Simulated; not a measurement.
# CoS4Mo2, a composed functional: a self-consistent calculation at fixed positions

Program: an electronic-structure code (development build), plane waves with its own PAW datasets. The cell is strained, with displaced atoms. It was generated, and needn't be a real material.

## Input

Lengths are in Å, energies in eV and positions fractional. Keys for the starting density, mixing and convergence are left out.

```yaml
crystal:
  lattice:
    - [0.007263, 3.211807, -0.036579]
    - [3.563121, -1.655336, 4.935097]
    - [2.865411, 0.06394, -4.9979]
  atoms:
    - { symbol: Co, position: [0.002633, 0.992959, 0.000396] }
    - { symbol: S, position: [0.354225, 0.733672, 0.022767] }
    - { symbol: S, position: [0.631374, 0.277208, 0.967198] }
    - { symbol: S, position: [0.102663, 0.201902, 0.433476] }
    - { symbol: S, position: [0.890726, 0.789569, 0.5588] }
    - { symbol: Mo, position: [0.247149, 0.504817, 0.302738] }
    - { symbol: Mo, position: [0.744808, 0.489312, 0.695086] }
kpoints:
  mp_grid: { grid: [6, 3, 4], shift: [0.5, 0.5, 0.5] }
magnetization:
  spin_polarized: false
scf:
  occupations: { method: fermi_dirac }
  lower_state_search: "off"
hamiltonian:
  pseudopotentials: { kind: paw }
  xc: { exchange: { b88: 0.58, pbe: 0.42 }, correlation: pbe }
basis:
  ecutwfc: 420
```

## Result

- Free energy: -18680.6341 eV per cell, -2668.6620 eV per atom (its zero depends on the PAW datasets)
- Energy extrapolated to zero smearing: -18680.5631 eV per cell
- Valence electrons: 69
- k-points at the start of the run: 36
- Spin: not polarised

Electrons near each atom are the smooth valence density's integral over a sphere (radii in Å: Co 1.39, S 1.32, Mo 1.40). The spheres may overlap, only waves up to 11 Å⁻¹ are summed, and the values aren't ionic charges.

| Atom | Electrons |
|---|---|
| Co 1 | 17.06 |
| S 2 | 5.63 |
| S 3 | 5.62 |
| S 4 | 5.72 |
| S 5 | 5.72 |
| Mo 6 | 13.11 |
| Mo 7 | 13.15 |

Long-wave Fourier components of the smooth valence density, as its integral over the cell times exp(-iG·r), in electrons:

| h k l | d, Å | Re | Im |
|---|---|---|---|
| 0 1 0 | 5.540 | -6.35 | 0.37 |
| 0 0 1 | 5.254 | 8.22 | -0.01 |
| 0 1 -1 | 4.960 | 19.7 | 0.96 |
| 0 1 1 | 3.211 | 15.9 | 0.51 |
| 1 -1 0 | 3.091 | 12.9 | -1.12 |
| 1 0 0 | 3.078 | 13.4 | -0.28 |
| 0 2 -1 | 3.012 | 9.29 | 1.68 |
| 0 1 -2 | 2.873 | 19.5 | 0.95 |
| 1 -1 1 | 2.830 | 21.2 | -0.93 |
| 1 0 -1 | 2.776 | 21.0 | 0.05 |
| 0 2 0 | 2.770 | 17.9 | 1.70 |
| 0 0 2 | 2.627 | 8.06 | 0.17 |
| 1 0 1 | 2.549 | -6.99 | -0.99 |
| 1 -1 -1 | 2.523 | -6.71 | -0.70 |

This state isn't known to be the ground state.
